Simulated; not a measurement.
# Ba3V2O8, PBE +U: a self-consistent calculation at fixed positions

Program: an electronic-structure code (development build), plane waves with its own PAW datasets. The cell matches entry 9017819 of the Crystallography Open Database, at 0.970 times its volume per atom.

## Input

Lengths are in Å, energies in eV and positions fractional. Keys for the starting density, mixing and convergence are left out.

```yaml
crystal:
  lattice:
    - [2.85762876, 1.64985456, 7.0414887]
    - [-2.85762876, 1.64985456, 7.0414887]
    - [0.0, -3.29970912, 7.0414887]
  atoms:
    - { symbol: Ba, position: [0.0, 0.0, 0.0] }
    - { symbol: Ba, position: [0.79487, 0.79486, 0.79487] }
    - { symbol: Ba, position: [0.20513, 0.20514, 0.20513] }
    - { symbol: V, position: [0.40732, 0.40733, 0.40732], spin: 2.0 }
    - { symbol: V, position: [0.59268, 0.59267, 0.59268], spin: 2.0 }
    - { symbol: O, position: [0.75781, 0.27291, 0.27291] }
    - { symbol: O, position: [0.27291, 0.75781, 0.27291] }
    - { symbol: O, position: [0.27291, 0.27291, 0.75781] }
    - { symbol: O, position: [0.72709, 0.72709, 0.24219] }
    - { symbol: O, position: [0.72709, 0.24219, 0.72709] }
    - { symbol: O, position: [0.24219, 0.72709, 0.72709] }
    - { symbol: O, position: [0.32819, 0.3282, 0.32819] }
    - { symbol: O, position: [0.67181, 0.6718, 0.67181] }
kpoints:
  mp_grid: { grid: [4, 4, 4], shift: [0.0, 0.0, 0.0] }
magnetization:
  spin_polarized: true
scf:
  occupations: { method: gaussian, width: 0.1949 }
  lower_state_search: "off"
hamiltonian:
  pseudopotentials: { kind: paw }
  xc: pbe
  hubbard: { projectors: atomic, sites: [{ species: V, l: d, u_eff: 5.88 }] }
basis:
  ecutwfc: 420
```

## Result

- Free energy: -28215.9767 eV per cell, -2170.4597 eV per atom (its zero depends on the PAW datasets)
- Energy extrapolated to zero smearing: -28215.9767 eV per cell
- Valence electrons: 104
- k-points at the start of the run: 13
- Spin: collinear, with every site's spin moment under 0.01 μB

Electrons near each atom are the smooth valence density's integral over a sphere (radii in Å: Ba 1.40, V 1.40, O 0.95). The spheres may overlap, only waves up to 11 Å⁻¹ are summed, and the values aren't ionic charges.

| Atom | Electrons |
|---|---|
| Ba 1 | 7.37 |
| Ba 2 | 7.39 |
| Ba 3 | 7.39 |
| V 4 | 15.17 |
| V 5 | 15.17 |
| O 6 | 5.74 |
| O 7 | 5.74 |
| O 8 | 5.74 |
| O 9 | 5.74 |
| O 10 | 5.74 |
| O 11 | 5.74 |
| O 12 | 5.73 |
| O 13 | 5.73 |

Long-wave Fourier components of the smooth valence density, as its integral over the cell times exp(-iG·r), in electrons:

| h k l | d, Å | Re | Im |
|---|---|---|---|
| 1 1 1 | 7.042 | 0.18 | 0.00 |
| 0 1 0 | 4.819 | -15.5 | 0.00 |
| 1 0 0 | 4.819 | -15.5 | 0.00 |
| 0 0 1 | 4.819 | -15.5 | 0.00 |
| 0 1 1 | 4.482 | 8.85 | 0.00 |
| 1 0 1 | 4.482 | 8.85 | 0.00 |
| 1 1 0 | 4.482 | 8.85 | 0.00 |
| 1 1 2 | 3.611 | -16.3 | 0.00 |
| 1 2 1 | 3.611 | -16.3 | 0.00 |
| 2 1 1 | 3.611 | -16.3 | 0.00 |
| 2 2 2 | 3.521 | -24.9 | 0.00 |
| 1 2 2 | 3.213 | 18.2 | 0.00 |
| 2 1 2 | 3.213 | 18.2 | 0.00 |
| 2 2 1 | 3.213 | 18.2 | 0.00 |

This state isn't known to be the ground state.
